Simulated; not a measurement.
# PLiS4Zn, r2SCAN: a self-consistent calculation at fixed positions

Program: an electronic-structure code (development build), plane waves with its own PAW datasets. The cell is a slab in vacuum. It was generated, and needn't be a real material.

## Input

Lengths are in Å, energies in eV and positions fractional. Keys for the starting density, mixing and convergence are left out.

```yaml
crystal:
  lattice:
    - [6.014401, 0.0, 0.0]
    - [0.616737, 6.008852, 0.0]
    - [0.0, 0.0, 19.32305697]
  atoms:
    - { symbol: P, position: [0.644934, 0.135657, 0.43988899] }
    - { symbol: Li, position: [0.138331, 0.128867, 0.55342886] }
    - { symbol: S, position: [0.006946, 0.505325, 0.56011101] }
    - { symbol: S, position: [0.978535, 0.041259, 0.44077785] }
    - { symbol: S, position: [0.517402, 0.021857, 0.54320173] }
    - { symbol: S, position: [0.536347, 0.496002, 0.45305111] }
    - { symbol: Zn, position: [0.619468, 0.633971, 0.55026469] }
kpoints:
  mp_grid: { grid: [3, 3, 1], shift: [0.5, 0.0, 0.0] }
magnetization:
  spin_polarized: false
scf:
  occupations: { method: fermi_dirac }
  lower_state_search: "off"
hamiltonian:
  pseudopotentials: { kind: paw }
  xc: r2scan
efield:
  axis: 3
  dipole_correction: true
basis:
  ecutwfc: 500
```

## Result

- Free energy: -7913.7190 eV per cell, -1130.5313 eV per atom (its zero depends on the PAW datasets)
- Energy extrapolated to zero smearing: -7913.6330 eV per cell
- Valence electrons: 44
- k-points at the start of the run: 5
- Spin: not polarised

Electrons near each atom are the smooth valence density's integral over a sphere (radii in Å: P 1.39, Li 1.40, S 1.32, Zn 1.40). The spheres may overlap, only waves up to 11 Å⁻¹ are summed, and the values aren't ionic charges.

| Atom | Electrons |
|---|---|
| P 1 | 4.66 |
| Li 2 | 2.80 |
| S 3 | 5.08 |
| S 4 | 5.31 |
| S 5 | 5.30 |
| S 6 | 5.32 |
| Zn 7 | 11.33 |

Long-wave Fourier components of the smooth valence density, as its integral over the cell times exp(-iG·r), in electrons:

| h k l | d, Å | Re | Im |
|---|---|---|---|
| 0 0 1 | 19.323 | -40.8 | 2.70 |
| 0 0 2 | 9.662 | 32.2 | -5.19 |
| 0 0 3 | 6.441 | -20.4 | 7.26 |
| 0 1 0 | 6.009 | -3.35 | 1.47 |
| 1 0 0 | 5.983 | -8.12 | 10.4 |
| 0 1 1 | 5.738 | 0.02 | -4.86 |
| 0 1 -1 | 5.738 | 6.37 | 1.78 |
| 1 0 1 | 5.715 | 7.73 | -10.6 |
| 1 0 -1 | 5.715 | 8.06 | -8.80 |
| 0 1 2 | 5.103 | 2.99 | 7.45 |
| 0 1 -2 | 5.103 | -8.47 | -4.12 |
| 1 0 2 | 5.087 | -6.72 | 9.62 |
| 1 0 -2 | 5.087 | -7.66 | 5.87 |
| 0 0 4 | 4.831 | 8.22 | -8.67 |

This state isn't known to be the ground state.
